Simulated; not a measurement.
# K2Mg2S3, r2SCAN: a self-consistent calculation at fixed positions

Program: an electronic-structure code (development build), plane waves with its own PAW datasets. The cell is a crystal's, with a point defect. It was generated, and needn't be a real material.

## Input

Lengths are in Å, energies in eV and positions fractional. Keys for the starting density, mixing and convergence are left out.

```yaml
crystal:
  lattice:
    - [5.929314, 3.229817, 0.037961]
    - [-1.983009, 3.241198, 0.026359]
    - [1.987026, 1.138266, 7.028397]
  atoms:
    - { symbol: K, position: [0.041563, 0.007437, 0.927919] }
    - { symbol: K, position: [0.511735, 0.518766, 0.976328] }
    - { symbol: Mg, position: [0.935618, 0.46529, 0.543171] }
    - { symbol: Mg, position: [0.485489, 0.054227, 0.488774] }
    - { symbol: S, position: [0.704423, 0.977695, 0.751603] }
    - { symbol: S, position: [0.24213, 0.061663, 0.25469] }
    - { symbol: S, position: [0.684222, 0.524572, 0.329902] }
kpoints:
  mp_grid: { grid: [3, 5, 3], shift: [0.5, 0.0, 0.0] }
magnetization:
  spin_polarized: false
scf:
  occupations: { method: fermi_dirac }
  lower_state_search: "off"
hamiltonian:
  pseudopotentials: { kind: paw }
  xc: r2scan
basis:
  ecutwfc: 500
```

## Result

- Free energy: -9661.2069 eV per cell, -1380.1724 eV per atom (its zero depends on the PAW datasets)
- Energy extrapolated to zero smearing: -9661.1800 eV per cell
- Valence electrons: 56
- k-points at the start of the run: 23
- Spin: not polarised

Electrons near each atom are the smooth valence density's integral over a sphere (radii in Å: K 1.40, Mg 1.40, S 1.32). The spheres may overlap, only waves up to 11 Å⁻¹ are summed, and the values aren't ionic charges.

| Atom | Electrons |
|---|---|
| K 1 | 7.84 |
| K 2 | 8.07 |
| Mg 3 | 8.73 |
| Mg 4 | 8.97 |
| S 5 | 5.45 |
| S 6 | 5.20 |
| S 7 | 5.39 |

Long-wave Fourier components of the smooth valence density, as its integral over the cell times exp(-iG·r), in electrons:

| h k l | d, Å | Re | Im |
|---|---|---|---|
| 0 0 1 | 7.015 | -5.77 | 1.34 |
| 1 0 0 | 6.399 | -4.39 | 6.07 |
| 1 0 1 | 5.708 | -5.23 | -0.88 |
| 1 0 -1 | 4.124 | 5.96 | -9.29 |
| 0 1 0 | 3.795 | 3.30 | -4.17 |
| 1 0 2 | 3.590 | -2.04 | -3.53 |
| 0 0 2 | 3.507 | 14.2 | 6.63 |
| 0 1 1 | 3.358 | 0.07 | 6.50 |
| 1 -1 0 | 3.341 | -0.29 | -7.77 |
| 2 0 1 | 3.335 | -1.97 | -2.53 |
| 0 1 -1 | 3.318 | 1.97 | 1.99 |
| 1 -1 1 | 3.212 | 15.3 | 3.45 |
| 2 0 0 | 3.200 | 14.5 | -1.06 |
| 1 1 0 | 3.192 | -3.81 | -8.00 |

This state isn't known to be the ground state.
